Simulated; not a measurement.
# Ca, PBE: a self-consistent calculation at fixed positions

Program: an electronic-structure code (development build), plane waves with its own PAW datasets. The system is an isolated atom, molecule or cluster in a periodic box.

## Input

Lengths are in Å, energies in eV and positions fractional. Keys for the starting density, mixing and convergence are left out.

```yaml
crystal:
  lattice:
    - [6.172823, 0.0, 0.0]
    - [0.0, 6.350889, 0.0]
    - [0.0, 0.0, 5.330288]
  atoms:
    - { symbol: Ca, position: [0.667853, 0.712955, 0.541648] }
kpoints:
  mp_grid: { grid: [1, 1, 1], shift: [0.0, 0.0, 0.0] }
magnetization:
  spin_polarized: false
scf:
  occupations: { method: fermi_dirac }
  lower_state_search: "off"
hamiltonian:
  pseudopotentials: { kind: paw }
  xc: pbe
basis:
  ecutwfc: 420
```

## Result

- Free energy: -1816.6398 eV per cell, -1816.6398 eV per atom (its zero depends on the PAW datasets)
- Energy extrapolated to zero smearing: -1816.6397 eV per cell
- Valence electrons: 10
- k-points at the start of the run: 1
- Spin: not polarised

Electrons near each atom are the smooth valence density's integral over a sphere (radii in Å: Ca 1.40). The spheres may overlap, only waves up to 11 Å⁻¹ are summed, and the values aren't ionic charges.

| Atom | Electrons |
|---|---|
| Ca 1 | 8.13 |

Long-wave Fourier components of the smooth valence density, as its integral over the cell times exp(-iG·r), in electrons:

| h k l | d, Å | Re | Im |
|---|---|---|---|
| 0 1 0 | 6.351 | -1.87 | 7.89 |
| 1 0 0 | 6.173 | -3.95 | 6.97 |
| 0 0 1 | 5.330 | -7.17 | 1.92 |
| 1 1 0 | 4.426 | -5.13 | -4.77 |
| 1 -1 0 | 4.426 | 6.73 | 1.96 |
| 0 1 1 | 4.083 | -0.19 | -6.64 |
| 0 1 -1 | 4.083 | 3.15 | -5.85 |
| 1 0 1 | 4.034 | 1.66 | -6.38 |
| 1 0 -1 | 4.034 | 4.63 | -4.70 |
| 1 1 1 | 3.405 | 5.32 | 2.82 |
| 1 1 -1 | 3.405 | 3.20 | 5.10 |
| 1 -1 1 | 3.405 | -6.02 | -0.13 |
| 1 -1 -1 | 3.405 | -5.15 | -3.12 |
| 0 2 0 | 3.175 | -5.22 | -2.62 |

This state isn't known to be the ground state.
